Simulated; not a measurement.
# P6CdTi, r2SCAN: a self-consistent calculation at fixed positions

Program: an electronic-structure code (development build), plane waves with its own PAW datasets. The cell is a known structure type with other elements put in, at an estimated volume. It was generated, and needn't be a real material.

## Input

Lengths are in Å, energies in eV and positions fractional. Keys for the starting density, mixing and convergence are left out.

```yaml
crystal:
  lattice:
    - [6.040998, 0.0, 0.0]
    - [-3.020499, 5.231662, 0.0]
    - [-3.020499, 1.743887, 5.330956]
  atoms:
    - { symbol: P, position: [0.385, 0.96, 0.21] }
    - { symbol: P, position: [0.04, 0.215, 0.21] }
    - { symbol: P, position: [0.785, 0.615, 0.21] }
    - { symbol: P, position: [0.615, 0.04, 0.79] }
    - { symbol: P, position: [0.96, 0.785, 0.79] }
    - { symbol: P, position: [0.215, 0.385, 0.79] }
    - { symbol: Cd, position: [0.0, 0.0, 0.0] }
    - { symbol: Ti, position: [0.5, 0.5, 0.5] }
kpoints:
  mp_grid: { grid: [4, 4, 4], shift: [0.0, 0.0, 0.5] }
magnetization:
  spin_polarized: false
scf:
  occupations: { method: fermi_dirac }
  lower_state_search: "off"
hamiltonian:
  pseudopotentials: { kind: paw }
  xc: r2scan
basis:
  ecutwfc: 500
```

## Result

- Free energy: -15313.3174 eV per cell, -1914.1647 eV per atom (its zero depends on the PAW datasets)
- Energy extrapolated to zero smearing: -15313.2111 eV per cell
- Valence electrons: 62
- k-points at the start of the run: 12
- Spin: not polarised

Electrons near each atom are the smooth valence density's integral over a sphere (radii in Å: P 1.39, Cd 1.40, Ti 1.40). The spheres may overlap, only waves up to 11 Å⁻¹ are summed, and the values aren't ionic charges.

| Atom | Electrons |
|---|---|
| P 1 | 4.45 |
| P 2 | 4.45 |
| P 3 | 4.45 |
| P 4 | 4.45 |
| P 5 | 4.45 |
| P 6 | 4.45 |
| Cd 7 | 20.60 |
| Ti 8 | 10.49 |

Long-wave Fourier components of the smooth valence density, as its integral over the cell times exp(-iG·r), in electrons:

| h k l | d, Å | Re | Im |
|---|---|---|---|
| 0 0 1 | 5.331 | 12.8 | 0.00 |
| 0 1 0 | 4.972 | 10.2 | 0.00 |
| 1 0 0 | 4.972 | 10.2 | 0.00 |
| 1 -1 -1 | 4.972 | 10.2 | 0.00 |
| 0 1 1 | 4.378 | 25.4 | 0.00 |
| 1 -1 0 | 4.378 | 25.4 | 0.00 |
| 1 0 -1 | 4.378 | 25.4 | 0.00 |
| 0 1 -1 | 3.177 | 21.9 | 0.00 |
| 1 0 1 | 3.177 | 21.9 | 0.00 |
| 1 -1 -2 | 3.177 | 21.9 | 0.00 |
| 1 1 0 | 3.021 | 15.8 | 0.00 |
| 1 -2 -1 | 3.021 | 15.8 | 0.00 |
| 2 -1 -1 | 3.021 | 15.8 | 0.00 |
| 0 1 2 | 2.729 | 4.72 | 0.00 |

This state isn't known to be the ground state.
